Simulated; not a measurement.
# Hg2PdEr, a composed functional: a self-consistent calculation at fixed positions

Program: an electronic-structure code (development build), plane waves with its own PAW datasets. The cell is a known structure type with other elements put in, then strained and with its atoms displaced. It was generated, and needn't be a real material.

## Input

Lengths are in Å, energies in eV and positions fractional. Keys for the starting density, mixing and convergence are left out.

```yaml
crystal:
  lattice:
    - [0.156419, 3.493549, 3.532076]
    - [3.578275, 0.054961, 3.633534]
    - [3.688411, 3.705143, -0.055175]
  atoms:
    - { symbol: Hg, position: [0.721236, 0.707384, 0.779418] }
    - { symbol: Pd, position: [0.526454, 0.485893, 0.490109] }
    - { symbol: Er, position: [0.299613, 0.281751, 0.233812] }
    - { symbol: Hg, position: [0.946681, 0.049382, 0.964488] }
kpoints:
  mp_grid: { grid: [5, 5, 4], shift: [0.0, 0.5, 0.0] }
magnetization:
  spin_polarized: false
scf:
  occupations: { method: fermi_dirac }
  lower_state_search: "off"
hamiltonian:
  pseudopotentials: { kind: paw }
  xc: { exchange: { b88: 0.43, rpw86: 0.57 }, correlation: pbe }
basis:
  ecutwfc: 420
```

## Result

- Free energy: -46900.8182 eV per cell, -11725.2045 eV per atom (its zero depends on the PAW datasets)
- Energy extrapolated to zero smearing: -46900.5201 eV per cell
- Valence electrons: 80
- k-points at the start of the run: 51
- Spin: not polarised

Electrons near each atom are the smooth valence density's integral over a sphere (radii in Å: Hg 1.40, Pd 1.40, Er 1.40). The spheres may overlap, only waves up to 11 Å⁻¹ are summed, and the values aren't ionic charges.

| Atom | Electrons |
|---|---|
| Hg 1 | 18.61 |
| Pd 2 | 17.17 |
| Er 3 | 20.08 |
| Hg 4 | 18.74 |

Long-wave Fourier components of the smooth valence density, as its integral over the cell times exp(-iG·r), in electrons:

| h k l | d, Å | Re | Im |
|---|---|---|---|
| 0 0 1 | 4.276 | 5.48 | 0.57 |
| 1 1 1 | 4.191 | 11.6 | 4.91 |
| 0 1 0 | 4.102 | -6.99 | -7.92 |
| 1 0 0 | 3.950 | -7.45 | 6.06 |
| 1 1 0 | 3.607 | 0.60 | 1.10 |
| 1 0 1 | 3.562 | -4.74 | 9.54 |
| 0 1 1 | 3.547 | -2.94 | 1.13 |
| 1 1 2 | 2.614 | 43.6 | 2.31 |
| 0 1 -1 | 2.593 | 41.9 | -4.39 |
| 1 2 1 | 2.549 | 40.5 | -1.94 |
| 1 0 -1 | 2.510 | 41.5 | -2.43 |
| 2 1 1 | 2.480 | 37.0 | 0.04 |
| 1 -1 0 | 2.424 | 39.6 | 1.39 |
| 1 0 2 | 2.220 | -2.63 | 9.32 |

This state isn't known to be the ground state.
